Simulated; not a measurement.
# BrAg2Si2, a composed functional: a self-consistent calculation at fixed positions

Program: an electronic-structure code (development build), plane waves with its own PAW datasets. The cell is a known structure type with other elements put in, then strained and with its atoms displaced. It was generated, and needn't be a real material.

## Input

Lengths are in Å, energies in eV and positions fractional. Keys for the starting density, mixing and convergence are left out.

```yaml
crystal:
  lattice:
    - [-0.033362, 4.283218, 0.016567]
    - [3.980496, -0.033362, -0.066273]
    - [2.057132, 2.104038, -5.298196]
  atoms:
    - { symbol: Br, position: [0.999002, 0.012576, 0.996988] }
    - { symbol: Ag, position: [0.750499, 0.254608, 0.490719] }
    - { symbol: Ag, position: [0.258882, 0.746912, 0.482125] }
    - { symbol: Si, position: [0.371474, 0.383438, 0.240225] }
    - { symbol: Si, position: [0.616359, 0.610096, 0.750311] }
kpoints:
  mp_grid: { grid: [3, 3, 2], shift: [0, 0, 0] }
magnetization:
  spin_polarized: false
scf:
  occupations: { method: gaussian, width: 0.0425 }
hamiltonian:
  pseudopotentials: { kind: paw }
  xc:
    exchange: pbe
    correlation: pbe
    exx: { coeff: 0.458, omega: 0.236 }
basis:
  ecutwfc: 420
```

## Result

The hybrid ran on the mesh above. Its free energy and density were then corrected to a 5×5×4 mesh, by adding the change that a PBE run showed between the two meshes.

- Free energy: -19249.3122 eV per cell, -3849.8624 eV per atom (its zero depends on the PAW datasets)
- Valence electrons: 53
- k-points at the start of the run: 10
- Spin: not polarised

Electrons near each atom are the smooth valence density's integral over a sphere (radii in Å: Br 1.40, Ag 1.40, Si 1.40). The spheres may overlap, only waves up to 11 Å⁻¹ are summed, and the values aren't ionic charges.

| Atom | Electrons |
|---|---|
| Br 1 | 6.05 |
| Ag 2 | 18.43 |
| Ag 3 | 18.45 |
| Si 4 | 3.40 |
| Si 5 | 3.29 |

Long-wave Fourier components of the smooth valence density, as its integral over the cell times exp(-iG·r), in electrons:

| h k l | d, Å | Re | Im |
|---|---|---|---|
| 0 0 1 | 5.271 | -27.3 | -2.70 |
| 1 0 0 | 3.978 | 0.76 | -0.05 |
| 1 0 1 | 3.958 | 1.53 | -0.07 |
| 0 1 1 | 3.763 | 3.19 | -0.22 |
| 0 1 0 | 3.683 | 0.74 | -0.35 |
| 1 -1 0 | 2.938 | -20.2 | 0.89 |
| 1 1 1 | 2.892 | -20.0 | -1.23 |
| 1 0 -1 | 2.727 | 4.56 | -0.18 |
| 1 0 2 | 2.707 | 3.89 | 0.30 |
| 0 1 2 | 2.677 | 1.29 | -0.31 |
| 0 0 2 | 2.636 | 23.5 | 3.89 |
| 1 -1 -1 | 2.599 | 24.3 | -2.32 |
| 0 1 -1 | 2.592 | 2.63 | -0.19 |
| 1 1 2 | 2.555 | 23.8 | 2.91 |

This state isn't known to be the ground state.
